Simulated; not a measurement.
# Co4Sb4Fe4, PBEsol: a self-consistent calculation at fixed positions

Program: an electronic-structure code (development build), plane waves with its own PAW datasets. The cell is a known structure type with other elements put in, at an estimated volume. It was generated, and needn't be a real material.

## Input

Lengths are in Å, energies in eV and positions fractional. Keys for the starting density, mixing and convergence are left out.

```yaml
crystal:
  lattice:
    - [6.251425, 0.0, 0.0]
    - [0.0, 6.251425, 0.0]
    - [0.0, 0.0, 6.251425]
  atoms:
    - { symbol: Co, position: [0.0, 0.0, 0.0] }
    - { symbol: Co, position: [0.5, 0.0, 0.5] }
    - { symbol: Co, position: [0.5, 0.5, 0.0] }
    - { symbol: Co, position: [0.0, 0.5, 0.5] }
    - { symbol: Sb, position: [0.374, 0.374, 0.374] }
    - { symbol: Sb, position: [0.126, 0.626, 0.874] }
    - { symbol: Sb, position: [0.874, 0.126, 0.626] }
    - { symbol: Sb, position: [0.626, 0.874, 0.126] }
    - { symbol: Fe, position: [0.62, 0.62, 0.62] }
    - { symbol: Fe, position: [0.88, 0.38, 0.12] }
    - { symbol: Fe, position: [0.12, 0.88, 0.38] }
    - { symbol: Fe, position: [0.38, 0.12, 0.88] }
kpoints:
  mp_grid: { grid: [3, 3, 3], shift: [0.0, 0.0, 0.0] }
magnetization:
  spin_polarized: false
scf:
  occupations: { method: fermi_dirac }
  lower_state_search: "off"
hamiltonian:
  pseudopotentials: { kind: paw }
  xc: pbesol
basis:
  ecutwfc: 420
```

## Result

- Free energy: -63786.1375 eV per cell, -5315.5115 eV per atom (its zero depends on the PAW datasets)
- Energy extrapolated to zero smearing: -63785.5551 eV per cell
- Valence electrons: 192
- k-points at the start of the run: 4
- Spin: not polarised

Electrons near each atom are the smooth valence density's integral over a sphere (radii in Å: Co 1.39, Sb 1.40, Fe 1.40). The spheres may overlap, only waves up to 11 Å⁻¹ are summed, and the values aren't ionic charges.

| Atom | Electrons |
|---|---|
| Co 1 | 16.57 |
| Co 2 | 16.57 |
| Co 3 | 16.57 |
| Co 4 | 16.57 |
| Sb 5 | 13.06 |
| Sb 6 | 13.06 |
| Sb 7 | 13.06 |
| Sb 8 | 13.06 |
| Fe 9 | 15.18 |
| Fe 10 | 15.18 |
| Fe 11 | 15.18 |
| Fe 12 | 15.18 |

Long-wave Fourier components of the smooth valence density, as its integral over the cell times exp(-iG·r), in electrons:

| h k l | d, Å | Re | Im |
|---|---|---|---|
| 0 1 1 | 4.420 | 0.00 | -4.14 |
| 0 1 -1 | 4.420 | 0.00 | -4.14 |
| 1 0 1 | 4.420 | 0.00 | -4.14 |
| 1 0 -1 | 4.420 | 0.00 | 4.14 |
| 1 1 0 | 4.420 | 0.00 | -4.14 |
| 1 -1 0 | 4.420 | 0.00 | -4.14 |
| 1 1 1 | 3.609 | 21.3 | -1.41 |
| 1 1 -1 | 3.609 | 21.3 | 1.41 |
| 1 -1 1 | 3.609 | 21.3 | 1.41 |
| 1 -1 -1 | 3.609 | 21.3 | -1.41 |
| 0 0 2 | 3.126 | 54.1 | 0.00 |
| 0 2 0 | 3.126 | 54.1 | 0.00 |
| 2 0 0 | 3.126 | 54.1 | 0.00 |
| 0 1 2 | 2.796 | 0.00 | 8.52 |

This state isn't known to be the ground state.
